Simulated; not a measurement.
# O2H2Li2, PBE: a self-consistent calculation at fixed positions

Program: an electronic-structure code (development build), plane waves with its own PAW datasets. The cell matches entry 9008958 of the Crystallography Open Database, at 1.045 times its volume per atom.

## Input

Lengths are in Å, energies in eV and positions fractional. Keys for the starting density, mixing and convergence are left out.

```yaml
crystal:
  lattice:
    - [3.598108, 0.0, 0.0]
    - [0.0, 3.598108, 0.0]
    - [0.0, 0.0, 4.397688]
  atoms:
    - { symbol: O, position: [0.0, 0.5, 0.1941] }
    - { symbol: O, position: [0.5, 0.0, 0.8059] }
    - { symbol: H, position: [0.0, 0.5, 0.4072] }
    - { symbol: H, position: [0.5, 0.0, 0.5928] }
    - { symbol: Li, position: [0.0, 0.0, 0.0] }
    - { symbol: Li, position: [0.5, 0.5, 0.0] }
kpoints:
  mp_grid: { grid: [5, 5, 4], shift: [0.5, 0.5, 0.5] }
magnetization:
  spin_polarized: false
scf:
  occupations: { method: gaussian, width: 0.1162 }
  lower_state_search: "off"
hamiltonian:
  pseudopotentials: { kind: paw }
  xc: pbe
basis:
  ecutwfc: 420
```

## Result

- Free energy: -1580.3360 eV per cell, -263.3893 eV per atom (its zero depends on the PAW datasets)
- Energy extrapolated to zero smearing: -1580.3360 eV per cell
- Valence electrons: 20
- k-points at the start of the run: 12
- Spin: not polarised

Electrons near each atom are the smooth valence density's integral over a sphere (radii in Å: O 0.95, H 0.66, Li 1.40). The spheres may overlap, only waves up to 11 Å⁻¹ are summed, and the values aren't ionic charges.

| Atom | Electrons |
|---|---|
| O 1 | 5.89 |
| O 2 | 5.89 |
| H 3 | 1.14 |
| H 4 | 1.14 |
| Li 5 | 3.55 |
| Li 6 | 3.55 |

Long-wave Fourier components of the smooth valence density, as its integral over the cell times exp(-iG·r), in electrons:

| h k l | d, Å | Re | Im |
|---|---|---|---|
| 0 0 1 | 4.398 | 7.16 | 0.00 |
| 0 1 1 | 2.785 | 0.00 | 8.80 |
| 0 1 -1 | 2.785 | 0.00 | -8.80 |
| 1 0 1 | 2.785 | 0.00 | -8.80 |
| 1 0 -1 | 2.785 | 0.00 | 8.80 |
| 1 1 0 | 2.544 | -5.40 | 0.00 |
| 1 -1 0 | 2.544 | -5.40 | 0.00 |
| 1 1 1 | 2.202 | 1.45 | 0.00 |
| 1 1 -1 | 2.202 | 1.45 | 0.00 |
| 1 -1 1 | 2.202 | 1.45 | 0.00 |
| 1 -1 -1 | 2.202 | 1.45 | 0.00 |
| 0 0 2 | 2.199 | -1.86 | 0.00 |
| 0 1 2 | 1.876 | 0.00 | 3.03 |
| 0 1 -2 | 1.876 | 0.00 | -3.03 |

This state isn't known to be the ground state.
